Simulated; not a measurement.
# Si2OK2I2, PBEsol with spin-orbit coupling: a self-consistent calculation at fixed positions

Program: an electronic-structure code (development build), plane waves with its own PAW datasets. The cell is a known structure type with other elements put in, at an estimated volume. It was generated, and needn't be a real material.

## Input

Lengths are in Å, energies in eV and positions fractional. Keys for the starting density, mixing and convergence are left out.

```yaml
crystal:
  lattice:
    - [2.979952, 5.161424, 0.0]
    - [-2.979952, 5.161424, 0.0]
    - [0.0, 0.0, 8.034754]
  atoms:
    - { symbol: Si, position: [0.0, 0.0, 0.28] }
    - { symbol: Si, position: [0.0, 0.0, 0.72] }
    - { symbol: O, position: [0.0, 0.0, 0.5] }
    - { symbol: K, position: [0.3333, 0.3334, 0.5] }
    - { symbol: K, position: [0.6667, 0.6666, 0.5] }
    - { symbol: I, position: [0.3333, 0.3334, 0.0] }
    - { symbol: I, position: [0.6667, 0.6666, 0.0] }
kpoints:
  mp_grid: { grid: [4, 4, 3], shift: [0.0, 0.0, 0.5] }
magnetization:
  noncollinear: true
  spin_orbit: true
scf:
  occupations: { method: gaussian, width: 0.1879 }
hamiltonian:
  pseudopotentials: { kind: paw_fr }
  xc: pbesol
basis:
  ecutwfc: 420
```

## Result

- Free energy: -19704.0963 eV per cell, -2814.8709 eV per atom (its zero depends on the PAW datasets)
- Energy extrapolated to zero smearing: -19704.0068 eV per cell
- Valence electrons: 66
- k-points at the start of the run: 14
- Spin: spinor wavefunctions, with every site's spin moment under 0.01 μB

Electrons near each atom are the smooth valence density's integral over a sphere (radii in Å: Si 1.40, O 0.95, K 1.40, I 1.40). The spheres may overlap, only waves up to 11 Å⁻¹ are summed, and the values aren't ionic charges.

| Atom | Electrons |
|---|---|
| Si 1 | 3.29 |
| Si 2 | 3.29 |
| O 3 | 5.71 |
| K 4 | 7.80 |
| K 5 | 7.80 |
| I 6 | 14.97 |
| I 7 | 14.97 |

Long-wave Fourier components of the smooth valence density, as its integral over the cell times exp(-iG·r), in electrons:

| h k l | d, Å | Re | Im |
|---|---|---|---|
| 0 0 1 | 8.035 | 8.70 | 0.00 |
| 0 1 0 | 5.161 | -10.5 | 0.00 |
| 1 0 0 | 5.161 | -10.5 | 0.00 |
| 1 1 0 | 5.161 | -10.5 | 0.00 |
| 0 1 1 | 4.343 | -12.6 | 0.00 |
| 0 1 -1 | 4.343 | -12.6 | 0.00 |
| 1 0 1 | 4.343 | -12.6 | 0.00 |
| 1 0 -1 | 4.343 | -12.6 | 0.00 |
| 1 1 1 | 4.343 | -12.6 | 0.00 |
| 1 1 -1 | 4.343 | -12.6 | 0.00 |
| 0 0 2 | 4.017 | 38.4 | 0.00 |
| 0 1 2 | 3.170 | -13.3 | 0.00 |
| 0 1 -2 | 3.170 | -13.3 | 0.00 |
| 1 0 2 | 3.170 | -13.3 | 0.00 |

A later search on this cell and these settings reached a state 5.1 meV per atom lower, so the state above isn't the ground state.
